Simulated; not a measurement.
# AgNiSe4In2, revPBE with spin-orbit coupling: a self-consistent calculation at fixed positions

Program: an electronic-structure code (development build), plane waves with its own PAW datasets. The cell is a crystal's, with a point defect. It was generated, and needn't be a real material.

## Input

Lengths are in Å, energies in eV and positions fractional. Keys for the starting density, mixing and convergence are left out.

```yaml
crystal:
  lattice:
    - [-0.027387, 6.030468, 0.058723]
    - [5.927859, -0.027387, -0.115602]
    - [3.061143, 2.945202, -5.712818]
  atoms:
    - { symbol: Ag, position: [0.026641, 0.958742, 0.954926] }
    - { symbol: Ni, position: [0.673693, 0.257548, 0.495535], spin: 2, spin_axis: [0.7984, 0.53905, 0.26829] }
    - { symbol: Se, position: [0.359776, 0.337317, 0.796649] }
    - { symbol: Se, position: [0.60114, 0.12409, 0.269379] }
    - { symbol: Se, position: [0.784474, 0.918479, 0.786418] }
    - { symbol: Se, position: [0.141126, 0.620124, 0.215599] }
    - { symbol: In, position: [0.574323, 0.558409, 0.956268] }
    - { symbol: In, position: [0.250479, 0.739096, 0.497413] }
kpoints:
  mp_grid: { grid: [4, 4, 3], shift: [0.5, 0.0, 0.0] }
magnetization:
  noncollinear: true
  spin_orbit: true
scf:
  occupations: { method: fermi_dirac }
hamiltonian:
  pseudopotentials: { kind: paw_fr }
  xc: revpbe
basis:
  ecutwfc: 420
```

## Result

- Free energy: -46546.1588 eV per cell, -5818.2699 eV per atom (its zero depends on the PAW datasets)
- Energy extrapolated to zero smearing: -46546.0882 eV per cell
- Valence electrons: 127
- k-points at the start of the run: 48
- Spin: spinor wavefunctions
- Total spin moment of the cell: about (0.5, -0.5, 0.7) μB

Electrons near each atom are the smooth valence density's integral over a sphere (radii in Å: Ag 1.40, Ni 1.38, Se 1.40, In 1.40). The spheres may overlap, only waves up to 11 Å⁻¹ are summed, and the values aren't ionic charges. The spin moments are the program's own, under a smooth weight round each atom that overlaps its neighbours', so an atom can show some of a neighbour's spin and they needn't add up to the total.

| Atom | Electrons | Spin moment (x, y, z), μB |
|---|---|---|
| Ag 1 | 18.32 | 0.01, -0.01, 0.01 |
| Ni 2 | 17.44 | 0.36, -0.41, 0.55 |
| Se 3 | 15.10 | 0.01, -0.01, 0.02 |
| Se 4 | 15.18 | 0.02, -0.02, 0.03 |
| Se 5 | 15.75 | 0.01, -0.01, 0.02 |
| Se 6 | 15.11 | 0.01, -0.01, 0.01 |
| In 7 | 12.05 | 0.00, 0.00, 0.00 |
| In 8 | 11.40 | -0.01, 0.01, -0.01 |

Long-wave Fourier components of the smooth valence density, as its integral over the cell times exp(-iG·r), in electrons:

| h k l | d, Å | Re | Im |
|---|---|---|---|
| 0 0 1 | 5.680 | 7.82 | 6.35 |
| 1 0 0 | 5.369 | -9.01 | 6.19 |
| 0 1 1 | 5.339 | 6.41 | 21.6 |
| 1 0 1 | 5.284 | 9.82 | -6.23 |
| 0 1 0 | 5.171 | 9.23 | -3.15 |
| 1 -1 0 | 4.244 | -3.66 | -6.60 |
| 1 1 1 | 4.208 | -1.13 | -6.12 |
| 1 -1 -1 | 3.470 | 50.6 | -46.0 |
| 1 1 2 | 3.404 | 38.0 | -32.1 |
| 1 1 0 | 3.359 | 32.0 | 47.1 |
| 1 -1 1 | 3.334 | 38.7 | 49.9 |
| 0 1 2 | 3.248 | 4.28 | 12.5 |
| 1 0 -1 | 3.235 | 17.9 | -5.22 |
| 1 0 2 | 3.179 | -1.87 | -0.61 |

This state isn't known to be the ground state.
